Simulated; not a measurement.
# S8Sb7InI8, r2SCAN: a self-consistent calculation at fixed positions

Program: an electronic-structure code (development build), plane waves with its own PAW datasets. The cell is a crystal's, with a point defect. It was generated, and needn't be a real material.

## Input

Lengths are in Å, energies in eV and positions fractional. Keys for the starting density, mixing and convergence are left out.

```yaml
crystal:
  lattice:
    - [8.326368, -0.055619, -0.073425]
    - [-0.101463, 10.006987, 4.140247]
    - [-0.070668, 0.134919, 7.947145]
  atoms:
    - { symbol: S, position: [0.837606, 0.049563, 0.105436] }
    - { symbol: S, position: [0.848469, 0.049186, 0.593046] }
    - { symbol: S, position: [0.152792, 0.943244, 0.407403] }
    - { symbol: S, position: [0.164315, 0.957471, 0.882286] }
    - { symbol: S, position: [0.346057, 0.445465, 0.391483] }
    - { symbol: S, position: [0.341768, 0.440735, 0.900915] }
    - { symbol: S, position: [0.659116, 0.556335, 0.09201] }
    - { symbol: S, position: [0.665177, 0.54724, 0.598725] }
    - { symbol: Sb, position: [0.114463, 0.127788, 0.056384] }
    - { symbol: Sb, position: [0.124601, 0.129831, 0.546485] }
    - { symbol: In, position: [0.888639, 0.873985, 0.442578] }
    - { symbol: Sb, position: [0.891644, 0.878912, 0.90619] }
    - { symbol: Sb, position: [0.616885, 0.375525, 0.442677] }
    - { symbol: Sb, position: [0.637201, 0.373253, 0.943068] }
    - { symbol: Sb, position: [0.379663, 0.628306, 0.059819] }
    - { symbol: Sb, position: [0.385283, 0.622012, 0.57027] }
    - { symbol: I, position: [0.506694, 0.830757, 0.208717] }
    - { symbol: I, position: [0.505809, 0.836981, 0.697609] }
    - { symbol: I, position: [0.489465, 0.174953, 0.289771] }
    - { symbol: I, position: [0.479305, 0.175691, 0.794103] }
    - { symbol: I, position: [0.003527, 0.676899, 0.28437] }
    - { symbol: I, position: [0.027176, 0.667259, 0.785427] }
    - { symbol: I, position: [0.996913, 0.334475, 0.200673] }
    - { symbol: I, position: [0.988787, 0.324974, 0.713527] }
kpoints:
  mp_grid: { grid: [2, 2, 3], shift: [0.0, 0.0, 0.5] }
magnetization:
  spin_polarized: false
scf:
  occupations: { method: cold, width: 0.2737 }
  lower_state_search: "off"
hamiltonian:
  pseudopotentials: { kind: paw }
  xc: r2scan
basis:
  ecutwfc: 500
```

## Result

- Free energy: -118583.2950 eV per cell, -4940.9706 eV per atom (its zero depends on the PAW datasets)
- Energy extrapolated to zero smearing: -118583.2950 eV per cell
- Valence electrons: 302
- k-points at the start of the run: 8
- Spin: not polarised

Electrons near each atom are the smooth valence density's integral over a sphere (radii in Å: S 1.32, Sb 1.40, In 1.40, I 1.40). The spheres may overlap, only waves up to 11 Å⁻¹ are summed, and the values aren't ionic charges.

| Atom | Electrons |
|---|---|
| S 1 | 5.31 |
| S 2 | 5.43 |
| S 3 | 5.42 |
| S 4 | 5.39 |
| S 5 | 5.38 |
| S 6 | 5.29 |
| S 7 | 5.33 |
| S 8 | 5.36 |
| Sb 9 | 12.95 |
| Sb 10 | 12.98 |
| In 11 | 11.42 |
| Sb 12 | 13.01 |
| Sb 13 | 13.00 |
| Sb 14 | 12.89 |
| Sb 15 | 12.94 |
| Sb 16 | 12.94 |
| I 17 | 15.10 |
| I 18 | 15.09 |
| I 19 | 15.11 |
| I 20 | 15.11 |
| I 21 | 15.11 |
| I 22 | 15.10 |
| I 23 | 15.11 |
| I 24 | 15.12 |

Long-wave Fourier components of the smooth valence density, as its integral over the cell times exp(-iG·r), in electrons:

| h k l | d, Å | Re | Im |
|---|---|---|---|
| 0 1 0 | 9.935 | -1.13 | -3.11 |
| 1 0 0 | 8.325 | 0.47 | -4.62 |
| 0 1 1 | 7.462 | -3.06 | 0.03 |
| 0 0 1 | 7.292 | 0.66 | 3.35 |
| 1 -1 0 | 6.422 | 14.9 | -1.84 |
| 1 1 0 | 6.341 | 17.8 | -2.62 |
| 1 -1 -1 | 5.616 | -2.56 | 1.48 |
| 1 0 -1 | 5.516 | 1.76 | -1.78 |
| 1 1 1 | 5.499 | -1.37 | 1.84 |
| 1 0 1 | 5.455 | 3.19 | 2.81 |
| 0 2 1 | 5.173 | -2.82 | 1.01 |
| 0 1 -1 | 5.005 | -0.27 | -3.00 |
| 0 2 0 | 4.967 | -32.9 | 0.89 |
| 1 -2 -1 | 4.436 | 1.08 | -6.71 |

This state isn't known to be the ground state.
